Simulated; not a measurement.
# O10La3Re2, PBE: a self-consistent calculation at fixed positions

Program: an electronic-structure code (development build), plane waves with its own PAW datasets. The cell is strained, with displaced atoms. It was generated, and needn't be a real material.

## Input

Lengths are in Å, energies in eV and positions fractional. Keys for the starting density, mixing and convergence are left out.

```yaml
crystal:
  lattice:
    - [3.917198, 3.930301, -0.039917]
    - [3.894596, -3.907598, 0.113063]
    - [2.962369, 0.133739, -6.331859]
  atoms:
    - { symbol: O, position: [0.645493, 0.608675, 0.548766] }
    - { symbol: O, position: [0.34778, 0.314604, 0.445518] }
    - { symbol: O, position: [0.942098, 0.912721, 0.729464] }
    - { symbol: O, position: [0.08664, 0.111873, 0.261055] }
    - { symbol: La, position: [0.268206, 0.721068, 0.502623] }
    - { symbol: La, position: [0.780573, 0.250492, 0.500912] }
    - { symbol: O, position: [0.4154, 0.887206, 0.800342] }
    - { symbol: O, position: [0.090892, 0.57309, 0.242279] }
    - { symbol: O, position: [0.629539, 0.167352, 0.17946] }
    - { symbol: O, position: [0.916677, 0.409335, 0.773052] }
    - { symbol: La, position: [0.028865, 0.004307, 0.986484] }
    - { symbol: Re, position: [0.640808, 0.60607, 0.819576] }
    - { symbol: Re, position: [0.35537, 0.364869, 0.164295] }
    - { symbol: O, position: [0.638958, 0.656193, 0.088471] }
    - { symbol: O, position: [0.35727, 0.386811, 0.909897] }
kpoints:
  mp_grid: { grid: [4, 4, 3], shift: [0.5, 0.5, 0.0] }
magnetization:
  spin_polarized: false
scf:
  occupations: { method: fermi_dirac, width: 0.0146 }
  lower_state_search: "off"
hamiltonian:
  pseudopotentials: { kind: paw }
  xc: pbe
basis:
  ecutwfc: 420
```

## Result

- Free energy: -46171.1884 eV per cell, -3078.0792 eV per atom (its zero depends on the PAW datasets)
- Energy extrapolated to zero smearing: -46171.1847 eV per cell
- Valence electrons: 123
- k-points at the start of the run: 24
- Spin: not polarised

Electrons near each atom are the smooth valence density's integral over a sphere (radii in Å: O 0.95, La 1.40, Re 1.40). The spheres may overlap, only waves up to 11 Å⁻¹ are summed, and the values aren't ionic charges.

| Atom | Electrons |
|---|---|
| O 1 | 5.86 |
| O 2 | 5.78 |
| O 3 | 5.74 |
| O 4 | 5.87 |
| La 5 | 8.24 |
| La 6 | 8.38 |
| O 7 | 5.69 |
| O 8 | 5.75 |
| O 9 | 5.70 |
| O 10 | 5.75 |
| La 11 | 8.37 |
| Re 12 | 14.93 |
| Re 13 | 15.42 |
| O 14 | 5.70 |
| O 15 | 6.05 |

Long-wave Fourier components of the smooth valence density, as the integral over the cell of the density times exp(-iG·r), in electrons:

| h k l | d, Å | Re | Im |
|---|---|---|---|
| 0 0 1 | 6.356 | 6.40 | 1.54 |
| 0 1 0 | 5.293 | -18.4 | -4.95 |
| 1 0 0 | 5.234 | -9.53 | -1.68 |
| 1 0 1 | 4.921 | -21.1 | -1.35 |
| 0 1 1 | 4.787 | -19.4 | -0.18 |
| 1 -1 0 | 3.917 | 24.4 | -0.09 |
| 1 1 1 | 3.858 | 18.1 | 3.88 |
| 0 1 -1 | 3.598 | 18.5 | -0.46 |
| 1 1 0 | 3.553 | 9.33 | -3.37 |
| 1 0 -1 | 3.509 | 11.4 | -0.06 |
| 1 -1 1 | 3.394 | 18.5 | -0.43 |
| 1 -1 -1 | 3.277 | 13.3 | -0.54 |
| 1 0 2 | 3.234 | -3.15 | 0.60 |
| 0 0 2 | 3.178 | -9.43 | -0.70 |

This state isn't known to be the ground state.
